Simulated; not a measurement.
# Be2Na2F8Pb, r2SCAN: a self-consistent calculation at fixed positions

Program: an electronic-structure code (development build), plane waves with its own PAW datasets. The cell is a known structure type with other elements put in, then strained and with its atoms displaced. It was generated, and needn't be a real material.

## Input

Lengths are in Å, energies in eV and positions fractional. Keys for the starting density, mixing and convergence are left out.

```yaml
crystal:
  lattice:
    - [5.164617, -0.008233, -0.000936]
    - [-2.589438, 4.453206, -0.03768]
    - [-2.585858, 1.431963, 6.354097]
  atoms:
    - { symbol: Be, position: [0.41273, 0.596575, 0.225261] }
    - { symbol: Be, position: [0.59482, 0.412039, 0.777548] }
    - { symbol: Na, position: [0.206858, 0.795358, 0.614897] }
    - { symbol: Na, position: [0.794537, 0.204097, 0.385671] }
    - { symbol: F, position: [0.332974, 0.672418, 0.992907] }
    - { symbol: F, position: [0.668992, 0.331301, 0.010581] }
    - { symbol: Pb, position: [0.993, 0.999622, 0.001981] }
    - { symbol: F, position: [0.268062, 0.72077, 0.290687] }
    - { symbol: F, position: [0.271069, 0.266324, 0.29337] }
    - { symbol: F, position: [0.740816, 0.722217, 0.292298] }
    - { symbol: F, position: [0.720022, 0.262763, 0.711487] }
    - { symbol: F, position: [0.263489, 0.279565, 0.706067] }
    - { symbol: F, position: [0.722056, 0.741267, 0.70777] }
kpoints:
  mp_grid: { grid: [4, 4, 3], shift: [0.0, 0.0, 0.5] }
magnetization:
  spin_polarized: false
scf:
  occupations: { method: fermi_dirac }
  lower_state_search: "off"
hamiltonian:
  pseudopotentials: { kind: paw }
  xc: r2scan
basis:
  ecutwfc: 500
```

## Result

- Free energy: -21579.5673 eV per cell, -1659.9667 eV per atom (its zero depends on the PAW datasets)
- Energy extrapolated to zero smearing: -21579.5673 eV per cell
- Valence electrons: 92
- k-points at the start of the run: 26
- Spin: not polarised

Electrons near each atom are the smooth valence density's integral over a sphere (radii in Å: Be 1.31, Na 1.40, F 0.96, Pb 1.40). The spheres may overlap, only waves up to 11 Å⁻¹ are summed, and the values aren't ionic charges.

| Atom | Electrons |
|---|---|
| Be 1 | 8.28 |
| Be 2 | 7.99 |
| Na 3 | 8.19 |
| Na 4 | 8.20 |
| F 5 | 6.82 |
| F 6 | 6.82 |
| Pb 7 | 11.77 |
| F 8 | 6.84 |
| F 9 | 6.85 |
| F 10 | 6.85 |
| F 11 | 6.83 |
| F 12 | 6.85 |
| F 13 | 6.85 |

Long-wave Fourier components of the smooth valence density, as its integral over the cell times exp(-iG·r), in electrons:

| h k l | d, Å | Re | Im |
|---|---|---|---|
| 0 0 1 | 6.366 | 2.90 | -0.26 |
| 0 1 0 | 4.349 | 1.49 | 0.08 |
| 1 -1 -1 | 4.347 | 1.50 | 0.29 |
| 1 0 0 | 4.335 | 1.30 | 0.35 |
| 1 -1 0 | 4.064 | 3.97 | 1.08 |
| 1 0 -1 | 4.055 | 4.08 | 1.61 |
| 0 1 1 | 4.006 | 4.16 | 0.91 |
| 0 1 -1 | 3.283 | -1.68 | -0.59 |
| 1 -1 -2 | 3.251 | -1.51 | 0.00 |
| 1 0 1 | 3.245 | -1.79 | -0.28 |
| 0 0 2 | 3.183 | -9.67 | -0.33 |
| 1 -1 1 | 2.917 | 12.7 | -0.12 |
| 1 0 -2 | 2.914 | 13.2 | -0.07 |
| 0 1 2 | 2.873 | 13.3 | -0.36 |

This state isn't known to be the ground state.
